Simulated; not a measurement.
# Cr2O4H2, r2SCAN +U: a self-consistent calculation at fixed positions

Program: an electronic-structure code (development build), plane waves with its own PAW datasets. The cell matches entry 1008756 of the Crystallography Open Database, at 0.971 times its volume per atom.

## Input

Lengths are in Å, energies in eV and positions fractional. Keys for the starting density, mixing and convergence are left out.

```yaml
crystal:
  lattice:
    - [4.81054473, 0.0, 0.0]
    - [0.0, 4.25007369, 0.0]
    - [0.0, 0.0, 2.92613414]
  atoms:
    - { symbol: Cr, position: [0.0, 0.262, 0.0] }
    - { symbol: Cr, position: [0.5, 0.738, 0.5] }
    - { symbol: O, position: [0.345, 0.509, 0.0] }
    - { symbol: O, position: [0.845, 0.491, 0.5] }
    - { symbol: O, position: [0.636, 0.015, 0.0] }
    - { symbol: O, position: [0.136, 0.985, 0.5] }
    - { symbol: H, position: [0.473, 0.215, 0.0] }
    - { symbol: H, position: [0.973, 0.785, 0.5] }
kpoints:
  mp_grid: { grid: [4, 4, 6], shift: [0.0, 0.5, 0.5] }
magnetization:
  spin_polarized: true
scf:
  occupations: { method: fermi_dirac }
hamiltonian:
  pseudopotentials: { kind: paw }
  xc: r2scan
  hubbard:
    projectors: all-electron-ortho-atomic
    sites: [{ species: Cr, l: d, u_eff: 6.4 }]
basis:
  ecutwfc: 500
```

## Result

- Free energy: -9069.5930 eV per cell, -1133.6991 eV per atom (its zero depends on the PAW datasets)
- Energy extrapolated to zero smearing: -9069.5930 eV per cell
- Valence electrons: 54
- k-points at the start of the run: 48 (the crystal's symmetry wasn't imposed)
- Spin: collinear
- Total spin moment of the cell: about 6.0 μB

Electrons near each atom are the smooth valence density's integral over a sphere (radii in Å: Cr 1.40, O 0.95, H 0.66). The spheres may overlap, only waves up to 11 Å⁻¹ are summed, and the values aren't ionic charges. The spin moments are the program's own, from other spheres that don't overlap.

| Atom | Electrons | Spin moment, μB |
|---|---|---|
| Cr 1 | 14.19 | 2.46 |
| Cr 2 | 14.19 | 2.46 |
| O 3 | 5.91 | -0.03 |
| O 4 | 5.91 | -0.03 |
| O 5 | 5.91 | -0.03 |
| O 6 | 5.91 | -0.03 |
| H 7 | 0.78 | 0.01 |
| H 8 | 0.78 | 0.01 |

Long-wave Fourier components of the smooth valence density, as the integral over the cell of the density times exp(-iG·r), in electrons:

| h k l | d, Å | Re | Im |
|---|---|---|---|
| 0 1 0 | 4.250 | -1.44 | 0.00 |
| 1 1 0 | 3.185 | 0.96 | -17.7 |
| 1 -1 0 | 3.185 | -0.96 | 17.7 |
| 1 0 1 | 2.500 | 5.73 | -0.77 |
| 1 0 -1 | 2.500 | 5.73 | -0.77 |
| 0 1 1 | 2.410 | 0.00 | -16.8 |
| 0 1 -1 | 2.410 | 0.00 | -16.8 |
| 2 0 0 | 2.405 | 12.7 | -0.21 |
| 1 1 1 | 2.155 | -1.84 | 10.6 |
| 1 1 -1 | 2.155 | -1.84 | 10.6 |
| 1 -1 1 | 2.155 | -1.84 | 10.6 |
| 1 -1 -1 | 2.155 | -1.84 | 10.6 |
| 0 2 0 | 2.125 | -1.35 | 0.00 |
| 2 1 0 | 2.093 | 0.60 | -12.5 |

This state isn't known to be the ground state.
